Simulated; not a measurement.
# Ni4Mn2Sb2, r2SCAN: a self-consistent calculation at fixed positions

Program: an electronic-structure code (development build), plane waves with its own PAW datasets. The cell is a slab in vacuum. It was generated, and needn't be a real material.

## Input

Lengths are in Å, energies in eV and positions fractional. Keys for the starting density, mixing and convergence are left out.

```yaml
crystal:
  lattice:
    - [4.136153, 0.0, 0.0]
    - [-2.123103, -3.647274, 0.0]
    - [0.0, 0.0, 23.10920181]
  atoms:
    - { symbol: Ni, position: [0.330922, 0.594175, 0.40839166] }
    - { symbol: Ni, position: [0.702015, 0.232076, 0.566168] }
    - { symbol: Ni, position: [0.019453, 0.933348, 0.48952416] }
    - { symbol: Ni, position: [0.383879, 0.615844, 0.63218115] }
    - { symbol: Mn, position: [0.740678, 0.297459, 0.45198192] }
    - { symbol: Mn, position: [0.989283, 0.892423, 0.60126115] }
    - { symbol: Sb, position: [0.986032, 0.867077, 0.36781885] }
    - { symbol: Sb, position: [0.348696, 0.59883, 0.52706785] }
kpoints:
  mp_grid: { grid: [5, 5, 1], shift: [0.0, 0.0, 0.0] }
magnetization:
  spin_polarized: false
scf:
  occupations: { method: fermi_dirac }
  lower_state_search: "off"
hamiltonian:
  pseudopotentials: { kind: paw }
  xc: r2scan
efield:
  axis: 3
  dipole_correction: true
  amplitude: 0.148
basis:
  ecutwfc: 500
```

## Result

- Free energy: -44180.9324 eV per cell, -5522.6165 eV per atom (its zero depends on the PAW datasets)
- Energy extrapolated to zero smearing: -44180.6734 eV per cell
- Valence electrons: 132
- k-points at the start of the run: 13
- Spin: not polarised

Electrons near each atom are the smooth valence density's integral over a sphere (radii in Å: Ni 1.38, Mn 1.40, Sb 1.40). The spheres may overlap, only waves up to 11 Å⁻¹ are summed, and the values aren't ionic charges.

| Atom | Electrons |
|---|---|
| Ni 1 | 17.82 |
| Ni 2 | 17.88 |
| Ni 3 | 17.92 |
| Ni 4 | 17.53 |
| Mn 5 | 14.51 |
| Mn 6 | 14.52 |
| Sb 7 | 13.11 |
| Sb 8 | 13.48 |

Long-wave Fourier components of the smooth valence density, as its integral over the cell times exp(-iG·r), in electrons:

| h k l | d, Å | Re | Im |
|---|---|---|---|
| 0 0 1 | 23.109 | -112 | 5.48 |
| 0 0 2 | 11.555 | 63.4 | -8.28 |
| 0 0 3 | 7.703 | -11.0 | 6.95 |
| 0 0 4 | 5.777 | -21.9 | -2.18 |
| 0 0 5 | 4.622 | 26.9 | -3.30 |
| 0 0 6 | 3.852 | -12.2 | 6.33 |
| 0 1 0 | 3.647 | -3.92 | 19.0 |
| 1 -1 0 | 3.621 | 4.60 | 11.6 |
| 0 1 1 | 3.603 | 2.93 | -14.0 |
| 0 1 -1 | 3.603 | 1.60 | -10.5 |
| 1 -1 1 | 3.578 | -7.86 | -9.78 |
| 1 -1 -1 | 3.578 | 4.48 | -6.75 |
| 1 0 0 | 3.575 | 7.10 | -5.37 |
| 1 0 1 | 3.533 | -7.42 | -6.11 |

This state isn't known to be the ground state.
